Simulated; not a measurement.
# LuSGaHGeCa, revPBE: a self-consistent calculation at fixed positions

Program: an electronic-structure code (development build), plane waves with its own PAW datasets. The cell is a stack of two films. It was generated, and needn't be a real material.

## Input

Lengths are in Å, energies in eV and positions fractional. Keys for the starting density, mixing and convergence are left out.

```yaml
crystal:
  lattice:
    - [3.979937, -0.03824, 0.014476]
    - [1.95685, 3.309122, 0.058511]
    - [0.032302, 0.132114, 8.64216]
  atoms:
    - { symbol: Lu, position: [0.459345, 0.00087, 0.08038] }
    - { symbol: S, position: [0.124037, 0.708931, 0.226998] }
    - { symbol: Ga, position: [0.795958, 0.366855, 0.579599] }
    - { symbol: H, position: [0.804236, 0.340892, 0.807256] }
    - { symbol: Ge, position: [0.466504, 0.034725, 0.49713] }
    - { symbol: Ca, position: [0.146855, 0.668878, 0.829722] }
kpoints:
  mp_grid: { grid: [5, 5, 2], shift: [0.5, 0.0, 0.0] }
magnetization:
  spin_polarized: false
scf:
  occupations: { method: fermi_dirac }
  lower_state_search: "off"
hamiltonian:
  pseudopotentials: { kind: paw }
  xc: revpbe
basis:
  ecutwfc: 420
```

## Result

- Free energy: -25568.7274 eV per cell, -4261.4546 eV per atom (its zero depends on the PAW datasets)
- Energy extrapolated to zero smearing: -25568.6710 eV per cell
- Valence electrons: 69
- k-points at the start of the run: 26
- Spin: not polarised

Electrons near each atom are the smooth valence density's integral over a sphere (radii in Å: Lu 1.40, S 1.32, Ga 1.40, H 0.66, Ge 1.40, Ca 1.40). The spheres may overlap, only waves up to 11 Å⁻¹ are summed, and the values aren't ionic charges.

| Atom | Electrons |
|---|---|
| Lu 1 | 22.97 |
| S 2 | 5.42 |
| Ga 3 | 12.33 |
| H 4 | 0.63 |
| Ge 5 | 13.03 |
| Ca 6 | 8.64 |

Long-wave Fourier components of the smooth valence density, as its integral over the cell times exp(-iG·r), in electrons:

| h k l | d, Å | Re | Im |
|---|---|---|---|
| 0 0 1 | 8.639 | 2.01 | -2.22 |
| 0 0 2 | 4.319 | 19.6 | -20.3 |
| 1 0 0 | 3.445 | -18.9 | -4.01 |
| 1 1 0 | 3.386 | -18.5 | -4.97 |
| 0 1 0 | 3.327 | 17.6 | -1.78 |
| 1 0 -1 | 3.210 | -0.36 | -23.1 |
| 1 0 1 | 3.190 | -10.6 | -1.01 |
| 1 1 1 | 3.176 | -7.72 | 17.7 |
| 0 1 1 | 3.137 | 11.7 | -3.05 |
| 1 1 -1 | 3.129 | -7.72 | -5.95 |
| 0 1 -1 | 3.073 | 7.42 | 24.2 |
| 0 0 3 | 2.880 | -16.4 | -6.85 |
| 1 0 -2 | 2.705 | -25.2 | -9.50 |
| 1 1 2 | 2.694 | -29.8 | 0.87 |

This state isn't known to be the ground state.
